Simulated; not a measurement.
# TbAl2Ge2, PBE +U: a self-consistent calculation at fixed positions

Program: an electronic-structure code (development build), plane waves with its own PAW datasets. The cell is strained, with displaced atoms. It was generated, and needn't be a real material.

## Input

Lengths are in Å, energies in eV and positions fractional. Keys for the starting density, mixing and convergence are left out.

```yaml
crystal:
  lattice:
    - [4.290212, 0.040986, -0.086021]
    - [-2.109611, 3.612781, 0.063471]
    - [-0.135202, 0.037133, 6.710367]
  atoms:
    - { symbol: Tb, position: [0.987534, 0.001305, 0.986031], spin: 6.0 }
    - { symbol: Al, position: [0.337784, 0.631026, 0.633131] }
    - { symbol: Al, position: [0.669487, 0.340888, 0.360526] }
    - { symbol: Ge, position: [0.319472, 0.668063, 0.253562] }
    - { symbol: Ge, position: [0.664092, 0.322203, 0.751002] }
kpoints:
  mp_grid: { grid: [5, 5, 3], shift: [0.5, 0.0, 0.0] }
magnetization:
  spin_polarized: true
scf:
  occupations: { method: fermi_dirac }
hamiltonian:
  pseudopotentials: { kind: paw }
  xc: pbe
  hubbard:
    projectors: all-electron-ortho-atomic
    sites: [{ species: Tb, l: f, u_eff: 6.64 }]
basis:
  ecutwfc: 420
```

## Result

- Free energy: -19610.1866 eV per cell, -3922.0373 eV per atom (its zero depends on the PAW datasets)
- Energy extrapolated to zero smearing: -19610.1604 eV per cell
- Valence electrons: 53
- k-points at the start of the run: 38
- Spin: collinear
- Total spin moment of the cell: about 6.2 μB

Electrons near each atom are the smooth valence density's integral over a sphere (radii in Å: Tb 1.40, Al 1.40, Ge 1.40). The spheres may overlap, only waves up to 11 Å⁻¹ are summed, and the values aren't ionic charges. The spin moments are the program's own, from other spheres that don't overlap.

| Atom | Electrons | Spin moment, μB |
|---|---|---|
| Tb 1 | 16.72 | 6.06 |
| Al 2 | 2.15 | 0.00 |
| Al 3 | 2.14 | 0.00 |
| Ge 4 | 13.21 | -0.02 |
| Ge 5 | 13.25 | -0.01 |

Eigenvalues of the Hubbard occupation matrices (spin up; spin down):

- Tb 1 4f: 1.00 1.00 1.00 1.00 1.00 1.00 1.00; 0.00 0.00 0.00 0.01 0.01 0.01 1.00

Long-wave Fourier components of the smooth valence density, as the integral over the cell of the density times exp(-iG·r), in electrons:

| h k l | d, Å | Re | Im |
|---|---|---|---|
| 0 0 1 | 6.706 | 13.6 | 1.42 |
| 1 0 0 | 3.724 | 2.06 | 0.53 |
| 1 -1 0 | 3.661 | 0.27 | 0.96 |
| 0 1 0 | 3.633 | 1.95 | -0.52 |
| 0 0 2 | 3.353 | -8.66 | 2.77 |
| 1 0 -1 | 3.297 | 30.0 | 1.11 |
| 1 -1 -1 | 3.269 | -3.30 | -0.78 |
| 1 0 1 | 3.216 | -4.65 | 1.33 |
| 0 1 1 | 3.210 | 29.7 | 1.21 |
| 0 1 -1 | 3.179 | -4.59 | -1.87 |
| 1 -1 1 | 3.160 | 27.7 | 2.25 |
| 1 0 -2 | 2.529 | 17.9 | -0.35 |
| 1 -1 -2 | 2.524 | 19.6 | -0.33 |
| 0 1 2 | 2.478 | 17.4 | 1.66 |

This state isn't known to be the ground state. An open f shell has many self-consistent states, and a run often ends in a higher one.
